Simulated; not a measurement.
# NpSb, r2SCAN: a self-consistent calculation at fixed positions

Program: an electronic-structure code (development build), plane waves with its own PAW datasets. The cell is a known structure type with other elements put in, at an estimated volume. It was generated, and needn't be a real material.

## Input

Lengths are in Å, energies in eV and positions fractional. Keys for the starting density, mixing and convergence are left out.

```yaml
crystal:
  lattice:
    - [0.0, 3.16988219, 3.16988219]
    - [3.16988219, 0.0, 3.16988219]
    - [3.16988219, 3.16988219, 0.0]
  atoms:
    - { symbol: Np, position: [0.0, 0.0, 0.0], spin: 4.0 }
    - { symbol: Sb, position: [0.5, 0.5, 0.5] }
kpoints:
  mp_grid: { grid: [5, 5, 5], shift: [0.0, 0.0, 0.0] }
magnetization:
  spin_polarized: true
scf:
  occupations: { method: fermi_dirac }
hamiltonian:
  pseudopotentials: { kind: paw }
  xc: r2scan
basis:
  ecutwfc: 500
```

## Result

- Free energy: -21073.3027 eV per cell, -10536.6514 eV per atom (its zero depends on the PAW datasets)
- Energy extrapolated to zero smearing: -21073.2964 eV per cell
- Valence electrons: 30
- k-points at the start of the run: 63 (the crystal's symmetry wasn't imposed)
- Spin: collinear
- Total spin moment of the cell: about 3.9 μB

Electrons near each atom are the smooth valence density's integral over a sphere (radii in Å: Np 1.40, Sb 1.40). The spheres may overlap, only waves up to 11 Å⁻¹ are summed, and the values aren't ionic charges. The spin moments are the program's own, from other spheres that don't overlap.

| Atom | Electrons | Spin moment, μB |
|---|---|---|
| Np 1 | 12.00 | 3.79 |
| Sb 2 | 13.35 | -0.12 |

Long-wave Fourier components of the smooth valence density, as the integral over the cell of the density times exp(-iG·r), in electrons:

| h k l | d, Å | Re | Im |
|---|---|---|---|
| 0 0 1 | 3.660 | -2.11 | 0.00 |
| 0 1 0 | 3.660 | -2.10 | 0.00 |
| 1 0 0 | 3.660 | -2.10 | 0.00 |
| 1 1 1 | 3.660 | -2.11 | 0.00 |
| 0 1 1 | 3.170 | 16.4 | 0.00 |
| 1 0 1 | 3.170 | 16.4 | 0.00 |
| 1 1 0 | 3.170 | 16.4 | 0.00 |
| 0 1 -1 | 2.241 | 10.6 | 0.00 |
| 1 0 -1 | 2.241 | 10.6 | 0.00 |
| 1 1 2 | 2.241 | 10.6 | 0.00 |
| 1 -1 0 | 2.241 | 10.6 | 0.00 |
| 1 2 1 | 2.241 | 10.6 | 0.00 |
| 2 1 1 | 2.241 | 10.6 | 0.00 |
| 0 1 2 | 1.911 | -2.79 | 0.00 |

This state isn't known to be the ground state. An open f shell has many self-consistent states, and a run often ends in a higher one.
